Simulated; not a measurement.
# Y2O2Br2, a composed functional: a self-consistent calculation at fixed positions

Program: an electronic-structure code (development build), plane waves with its own PAW datasets. The cell is a known structure type with other elements put in, at an estimated volume. It was generated, and needn't be a real material.

## Input

Lengths are in Å, energies in eV and positions fractional. Keys for the starting density, mixing and convergence are left out.

```yaml
crystal:
  lattice:
    - [4.022737, 0.0, 0.0]
    - [0.0, 4.022737, 0.0]
    - [0.0, 0.0, 6.799385]
  atoms:
    - { symbol: "Y", position: [0.0, 0.5, 0.18] }
    - { symbol: "Y", position: [0.5, 0.0, 0.82] }
    - { symbol: O, position: [0.0, 0.0, 0.0] }
    - { symbol: O, position: [0.5, 0.5, 0.0] }
    - { symbol: Br, position: [0.0, 0.5, 0.64] }
    - { symbol: Br, position: [0.5, 0.0, 0.36] }
kpoints:
  mp_grid: { grid: [5, 5, 3], shift: [0.0, 0.0, 0.0] }
magnetization:
  spin_polarized: false
scf:
  occupations: { method: fermi_dirac }
  lower_state_search: "off"
hamiltonian:
  pseudopotentials: { kind: paw }
  xc: { exchange: { b88: 0.8, rpw86: 0.2 }, correlation: pbesol }
basis:
  ecutwfc: 420
```

## Result

- Free energy: -14515.1233 eV per cell, -2419.1872 eV per atom (its zero depends on the PAW datasets)
- Energy extrapolated to zero smearing: -14515.1233 eV per cell
- Valence electrons: 48
- k-points at the start of the run: 12
- Spin: not polarised

Electrons near each atom are the smooth valence density's integral over a sphere (radii in Å: Y 1.40, O 0.95, Br 1.40). The spheres may overlap, only waves up to 11 Å⁻¹ are summed, and the values aren't ionic charges.

| Atom | Electrons |
|---|---|
| Y 1 | 8.82 |
| Y 2 | 8.82 |
| O 3 | 5.69 |
| O 4 | 5.69 |
| Br 5 | 6.19 |
| Br 6 | 6.19 |

Long-wave Fourier components of the smooth valence density, as its integral over the cell times exp(-iG·r), in electrons:

| h k l | d, Å | Re | Im |
|---|---|---|---|
| 0 0 1 | 6.799 | 11.9 | 0.00 |
| 0 1 1 | 3.462 | 0.00 | 5.33 |
| 0 1 -1 | 3.462 | 0.00 | -5.33 |
| 1 0 1 | 3.462 | 0.00 | -5.33 |
| 1 0 -1 | 3.462 | 0.00 | 5.33 |
| 0 0 2 | 3.400 | 1.04 | 0.00 |
| 1 1 0 | 2.845 | -6.23 | 0.00 |
| 1 -1 0 | 2.845 | -6.23 | 0.00 |
| 1 1 1 | 2.624 | 7.31 | 0.00 |
| 1 1 -1 | 2.624 | 7.31 | 0.00 |
| 1 -1 1 | 2.624 | 7.31 | 0.00 |
| 1 -1 -1 | 2.624 | 7.31 | 0.00 |
| 0 1 2 | 2.597 | 0.00 | 11.0 |
| 0 1 -2 | 2.597 | 0.00 | -11.0 |

This state isn't known to be the ground state.
